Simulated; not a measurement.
# PtAl2, r2SCAN: a self-consistent calculation at fixed positions

Program: an electronic-structure code (development build), plane waves with its own PAW datasets. The cell is a known structure type with other elements put in, at an estimated volume. It was generated, and needn't be a real material.

## Input

Lengths are in Å, energies in eV and positions fractional. Keys for the starting density, mixing and convergence are left out.

```yaml
crystal:
  lattice:
    - [0.0, 2.922619, 2.922619]
    - [2.922619, 0.0, 2.922619]
    - [2.922619, 2.922619, 0.0]
  atoms:
    - { symbol: Pt, position: [0.0, 0.0, 0.0] }
    - { symbol: Al, position: [0.25, 0.25, 0.25] }
    - { symbol: Al, position: [0.75, 0.75, 0.75] }
kpoints:
  mp_grid: { grid: [5, 5, 5], shift: [0.0, 0.0, 0.0] }
magnetization:
  spin_polarized: false
scf:
  occupations: { method: fermi_dirac }
  lower_state_search: "off"
hamiltonian:
  pseudopotentials: { kind: paw }
  xc: r2scan
basis:
  ecutwfc: 500
```

## Result

- Free energy: -13620.4443 eV per cell, -4540.1481 eV per atom (its zero depends on the PAW datasets)
- Energy extrapolated to zero smearing: -13620.4150 eV per cell
- Valence electrons: 24
- k-points at the start of the run: 10
- Spin: not polarised

Electrons near each atom are the smooth valence density's integral over a sphere (radii in Å: Pt 1.40, Al 1.40). The spheres may overlap, only waves up to 11 Å⁻¹ are summed, and the values aren't ionic charges.

| Atom | Electrons |
|---|---|
| Pt 1 | 17.45 |
| Al 2 | 2.37 |
| Al 3 | 2.37 |

Long-wave Fourier components of the smooth valence density, as its integral over the cell times exp(-iG·r), in electrons:

| h k l | d, Å | Re | Im |
|---|---|---|---|
| 1 1 1 | 3.375 | 12.0 | 0.00 |
| 0 1 0 | 3.375 | 12.0 | 0.00 |
| 1 0 0 | 3.375 | 12.0 | 0.00 |
| 0 0 1 | 3.375 | 12.0 | 0.00 |
| 0 1 1 | 2.923 | 9.77 | 0.00 |
| 1 0 1 | 2.923 | 9.77 | 0.00 |
| 1 1 0 | 2.923 | 9.77 | 0.00 |
| 1 2 1 | 2.067 | 6.43 | 0.00 |
| 2 1 1 | 2.067 | 6.43 | 0.00 |
| 0 1 -1 | 2.067 | 6.43 | 0.00 |
| 1 0 -1 | 2.067 | 6.43 | 0.00 |
| 1 1 2 | 2.067 | 6.43 | 0.00 |
| 1 -1 0 | 2.067 | 6.43 | 0.00 |
| 0 2 1 | 1.762 | 4.85 | 0.00 |

This state isn't known to be the ground state.
